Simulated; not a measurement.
# Li4ONb, a composed functional: a self-consistent calculation at fixed positions

Program: an electronic-structure code (development build), plane waves with its own PAW datasets. The system is an isolated atom, molecule or cluster in a periodic box.

## Input

Lengths are in Å, energies in eV and positions fractional. Keys for the starting density, mixing and convergence are left out.

```yaml
crystal:
  lattice:
    - [11.990923, 0.0, 0.0]
    - [0.0, 12.21086, 0.0]
    - [0.0, 0.0, 12.127474]
  atoms:
    - { symbol: Li, position: [0.3964293, 0.565362228, 0.411108973] }
    - { symbol: O, position: [0.495613289, 0.508440589, 0.507849666] }
    - { symbol: Nb, position: [0.535402489, 0.613504669, 0.610847206], spin: 1 }
    - { symbol: Li, position: [0.605913865, 0.523304715, 0.389152794] }
    - { symbol: Li, position: [0.606415597, 0.386495331, 0.564230196] }
    - { symbol: Li, position: [0.393584403, 0.411583426, 0.584220339] }
kpoints:
  mp_grid: { grid: [1, 1, 1], shift: [0.0, 0.0, 0.0] }
magnetization:
  spin_polarized: true
scf:
  occupations: { method: fermi_dirac }
hamiltonian:
  pseudopotentials: { kind: paw }
  xc: { exchange: { pbe: 0.58, rpbe: 0.42 }, correlation: pbe }
basis:
  ecutwfc: 420
```

## Result

- Free energy: -5937.3591 eV per cell, -989.5599 eV per atom (its zero depends on the PAW datasets)
- Energy extrapolated to zero smearing: -5937.2584 eV per cell
- Valence electrons: 31
- k-points at the start of the run: 1
- Spin: collinear
- Total spin moment of the cell: about 5.0 μB

Electrons near each atom are the smooth valence density's integral over a sphere (radii in Å: Li 1.40, O 0.95, Nb 1.40). The spheres may overlap, only waves up to 11 Å⁻¹ are summed, and the values aren't ionic charges. The spin moments are the program's own, from other spheres that don't overlap.

| Atom | Electrons | Spin moment, μB |
|---|---|---|
| Li 1 | 2.94 | 0.02 |
| O 2 | 5.77 | -0.01 |
| Nb 3 | 11.49 | 1.01 |
| Li 4 | 2.64 | 0.03 |
| Li 5 | 2.51 | 0.04 |
| Li 6 | 2.67 | 0.03 |

Long-wave Fourier components of the smooth valence density, as its integral over the cell times exp(-iG·r), in electrons:

| h k l | d, Å | Re | Im |
|---|---|---|---|
| 0 1 0 | 12.211 | -25.2 | 6.64 |
| 0 0 1 | 12.127 | -25.0 | 7.47 |
| 1 0 0 | 11.991 | -27.0 | 2.61 |
| 0 1 1 | 8.605 | 17.8 | -9.77 |
| 0 1 -1 | 8.605 | 23.4 | 0.37 |
| 1 1 0 | 8.556 | 20.9 | -8.33 |
| 1 -1 0 | 8.556 | 23.1 | 4.60 |
| 1 0 1 | 8.527 | 20.6 | -8.93 |
| 1 0 -1 | 8.527 | 23.2 | 5.16 |
| 1 1 1 | 6.991 | -13.7 | 9.64 |
| 1 1 -1 | 6.991 | -21.1 | 2.22 |
| 1 -1 1 | 6.991 | -20.9 | 2.67 |
| 1 -1 -1 | 6.991 | -16.7 | -9.38 |
| 0 2 0 | 6.105 | 12.8 | -9.25 |

This state isn't known to be the ground state.
